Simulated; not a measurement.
# CuCd2Au, r2SCAN: a self-consistent calculation at fixed positions

Program: an electronic-structure code (development build), plane waves with its own PAW datasets. The cell is a known structure type with other elements put in, then strained and with its atoms displaced. It was generated, and needn't be a real material.

## Input

Lengths are in Å, energies in eV and positions fractional. Keys for the starting density, mixing and convergence are left out.

```yaml
crystal:
  lattice:
    - [-0.002257, 3.22145, 3.204546]
    - [3.178887, 0.007053, 3.195235]
    - [3.222439, 3.255691, -0.036498]
  atoms:
    - { symbol: Cu, position: [0.036282, 0.972005, 0.013812] }
    - { symbol: Cd, position: [0.258178, 0.207699, 0.355516] }
    - { symbol: Cd, position: [0.713306, 0.764083, 0.700122] }
    - { symbol: Au, position: [0.490635, 0.481003, 0.513085] }
kpoints:
  mp_grid: { grid: [5, 5, 5], shift: [0.0, 0.0, 0.5] }
magnetization:
  spin_polarized: false
scf:
  occupations: { method: fermi_dirac }
  lower_state_search: "off"
hamiltonian:
  pseudopotentials: { kind: paw }
  xc: r2scan
basis:
  ecutwfc: 500
```

## Result

- Free energy: -36330.0869 eV per cell, -9082.5217 eV per atom (its zero depends on the PAW datasets)
- Energy extrapolated to zero smearing: -36330.0680 eV per cell
- Valence electrons: 78
- k-points at the start of the run: 63
- Spin: not polarised

Electrons near each atom are the smooth valence density's integral over a sphere (radii in Å: Cu 1.40, Cd 1.40, Au 1.40). The spheres may overlap, only waves up to 11 Å⁻¹ are summed, and the values aren't ionic charges.

| Atom | Electrons |
|---|---|
| Cu 1 | 18.47 |
| Cd 2 | 19.05 |
| Cd 3 | 19.06 |
| Au 4 | 18.11 |

Long-wave Fourier components of the smooth valence density, as its integral over the cell times exp(-iG·r), in electrons:

| h k l | d, Å | Re | Im |
|---|---|---|---|
| 0 0 1 | 3.760 | -12.1 | 2.27 |
| 1 0 0 | 3.707 | -2.54 | -4.79 |
| 1 1 1 | 3.704 | 15.3 | -3.47 |
| 0 1 0 | 3.693 | 7.30 | 1.61 |
| 1 0 1 | 3.235 | 4.11 | -3.03 |
| 1 1 0 | 3.218 | -0.40 | -3.58 |
| 0 1 1 | 3.201 | 0.74 | 4.12 |
| 0 1 -1 | 2.291 | 36.9 | 9.38 |
| 1 1 2 | 2.290 | 33.3 | -4.84 |
| 1 0 -1 | 2.286 | 40.4 | 4.70 |
| 2 1 1 | 2.272 | 37.7 | -1.54 |
| 1 -1 0 | 2.261 | 40.0 | -5.41 |
| 1 2 1 | 2.254 | 40.9 | 4.14 |
| 1 0 2 | 1.962 | 19.3 | -7.86 |

This state isn't known to be the ground state.
